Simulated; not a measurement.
# MnC2H6, PBE: a self-consistent calculation at fixed positions

Program: an electronic-structure code (development build), plane waves with its own PAW datasets. The system is an isolated atom, molecule or cluster in a periodic box.

## Input

Lengths are in Å, energies in eV and positions fractional. Keys for the starting density, mixing and convergence are left out.

```yaml
crystal:
  lattice:
    - [12.839616, 0.0, 0.0]
    - [0.0, 12.839616, 0.0]
    - [0.0, 0.0, 12.839616]
  atoms:
    - { symbol: Mn, position: [0.5, 0.5, 0.5], spin: 4.5 }
    - { symbol: C, position: [0.626473386, 0.5, 0.587738448] }
    - { symbol: H, position: [0.603813071, 0.5, 0.669551752] }
    - { symbol: H, position: [0.67233093, 0.430598589, 0.570784498] }
    - { symbol: H, position: [0.67233093, 0.569401411, 0.570784498] }
    - { symbol: C, position: [0.373526614, 0.5, 0.587738448] }
    - { symbol: H, position: [0.396186929, 0.5, 0.669551752] }
    - { symbol: H, position: [0.32766907, 0.569401411, 0.570784498] }
    - { symbol: H, position: [0.32766907, 0.430598589, 0.570784498] }
kpoints:
  mp_grid: { grid: [1, 1, 1], shift: [0.0, 0.0, 0.0] }
magnetization:
  spin_polarized: true
scf:
  occupations: { method: fermi_dirac, width: 0.0782 }
hamiltonian:
  pseudopotentials: { kind: paw }
  xc: pbe
total_charge: 1
basis:
  ecutwfc: 420
```

## Result

- Free energy: -4488.9966 eV per cell, -498.7774 eV per atom (its zero depends on the PAW datasets)
- Energy extrapolated to zero smearing: -4488.9966 eV per cell
- Valence electrons: 28
- k-points at the start of the run: 1
- Spin: collinear
- Total spin moment of the cell: about 4.0 μB

Electrons near each atom are the smooth valence density's integral over a sphere (radii in Å: Mn 1.40, C 1.06, H 0.66). The spheres may overlap, only waves up to 11 Å⁻¹ are summed, and the values aren't ionic charges. The spin moments are the program's own, from other spheres that don't overlap.

| Atom | Electrons | Spin moment, μB |
|---|---|---|
| Mn 1 | 14.13 | 3.38 |
| C 2 | 4.41 | -0.04 |
| H 3 | 0.85 | 0.01 |
| H 4 | 0.85 | 0.01 |
| H 5 | 0.85 | 0.01 |
| C 6 | 4.41 | -0.04 |
| H 7 | 0.85 | 0.01 |
| H 8 | 0.85 | 0.01 |
| H 9 | 0.85 | 0.01 |

Long-wave Fourier components of the smooth valence density, as its integral over the cell times exp(-iG·r), in electrons:

| h k l | d, Å | Re | Im |
|---|---|---|---|
| 0 0 1 | 12.840 | -24.9 | 7.41 |
| 0 1 0 | 12.840 | -27.0 | 0.00 |
| 1 0 0 | 12.840 | -22.7 | 0.00 |
| 0 1 1 | 9.079 | 24.1 | -7.07 |
| 0 1 -1 | 9.079 | 24.1 | 7.07 |
| 1 0 1 | 9.079 | 20.6 | -4.91 |
| 1 0 -1 | 9.079 | 20.6 | 4.91 |
| 1 1 0 | 9.079 | 22.1 | 0.00 |
| 1 -1 0 | 9.079 | 22.1 | 0.00 |
| 1 1 1 | 7.413 | -20.0 | 4.71 |
| 1 1 -1 | 7.413 | -20.0 | -4.71 |
| 1 -1 1 | 7.413 | -20.0 | 4.71 |
| 1 -1 -1 | 7.413 | -20.0 | -4.71 |
| 0 0 2 | 6.420 | 17.8 | -10.8 |

This state isn't known to be the ground state.
